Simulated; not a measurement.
# O6V4, r2SCAN +U: a self-consistent calculation at fixed positions

Program: an electronic-structure code (development build), plane waves with its own PAW datasets. The cell is strained, with displaced atoms. It was generated, and needn't be a real material.

## Input

Lengths are in Å, energies in eV and positions fractional. Keys for the starting density, mixing and convergence are left out.

```yaml
crystal:
  lattice:
    - [4.24807645, 2.47509387, 0.02001819]
    - [4.25401724, -2.48530796, 0.00194797]
    - [5.49616281, -0.02340455, -4.60525029]
  atoms:
    - { symbol: O, position: [0.21137886, 0.51044917, 0.23794884] }
    - { symbol: O, position: [0.50243696, 0.80730117, 0.24772029] }
    - { symbol: O, position: [0.80455101, 0.50360859, 0.75603957] }
    - { symbol: O, position: [0.48686485, 0.20322213, 0.75015013] }
    - { symbol: O, position: [0.17414571, 0.8101582, 0.75904114] }
    - { symbol: O, position: [0.81559663, 0.19265265, 0.24606836] }
    - { symbol: V, position: [0.77194559, 0.77399992, 0.95110438], spin: 2.0 }
    - { symbol: V, position: [0.22398207, 0.22951566, 0.54320568], spin: -2.0 }
    - { symbol: V, position: [0.22143593, 0.2307683, 0.0437046], spin: 2.0 }
    - { symbol: V, position: [0.76807453, 0.77367948, 0.45360643], spin: -2.0 }
kpoints:
  mp_grid: { grid: [5, 5, 4], shift: [0.5, 0.5, 0.5] }
magnetization:
  spin_polarized: true
scf:
  occupations: { method: gaussian, width: 0.2705 }
hamiltonian:
  pseudopotentials: { kind: paw }
  xc: r2scan
  hubbard:
    projectors: all-electron-ortho-atomic
    sites: [{ species: V, l: d, u_eff: 3.15 }]
basis:
  ecutwfc: 500
```

## Result

- Free energy: -15066.4599 eV per cell, -1506.6460 eV per atom (its zero depends on the PAW datasets)
- Energy extrapolated to zero smearing: -15066.4598 eV per cell
- Valence electrons: 88
- k-points at the start of the run: 50
- Spin: collinear
- Total spin moment of the cell: about 0.0 μB

Electrons near each atom are the smooth valence density's integral over a sphere (radii in Å: O 0.95, V 1.40). The spheres may overlap, only waves up to 11 Å⁻¹ are summed, and the values aren't ionic charges. The spin moments are the program's own, from other spheres that don't overlap.

| Atom | Electrons | Spin moment, μB |
|---|---|---|
| O 1 | 5.87 | 0.01 |
| O 2 | 5.86 | 0.00 |
| O 3 | 5.83 | -0.01 |
| O 4 | 5.88 | 0.00 |
| O 5 | 6.43 | -0.01 |
| O 6 | 6.40 | 0.00 |
| V 7 | 14.80 | 0.94 |
| V 8 | 14.46 | -1.01 |
| V 9 | 14.83 | -0.96 |
| V 10 | 14.28 | 1.01 |

Long-wave Fourier components of the smooth valence density, as the integral over the cell of the density times exp(-iG·r), in electrons:

| h k l | d, Å | Re | Im |
|---|---|---|---|
| 0 0 1 | 4.619 | 1.09 | 0.14 |
| 1 1 1 | 4.107 | -0.27 | -0.77 |
| 0 1 1 | 4.081 | -0.07 | -0.03 |
| 1 0 1 | 4.058 | 0.23 | 0.49 |
| 1 0 0 | 3.684 | 2.70 | -0.21 |
| 0 1 0 | 3.669 | 1.91 | 0.25 |
| 1 1 2 | 3.559 | -38.0 | -1.36 |
| 1 1 0 | 2.739 | -26.7 | 0.12 |
| 0 1 2 | 2.677 | -10.8 | -0.05 |
| 1 0 2 | 2.659 | -10.5 | -0.20 |
| 1 -1 0 | 2.480 | 18.5 | 0.67 |
| 1 2 2 | 2.462 | -7.57 | 0.55 |
| 2 1 2 | 2.456 | -8.70 | 0.63 |
| 1 0 -1 | 2.355 | 0.42 | -0.88 |

This state isn't known to be the ground state.
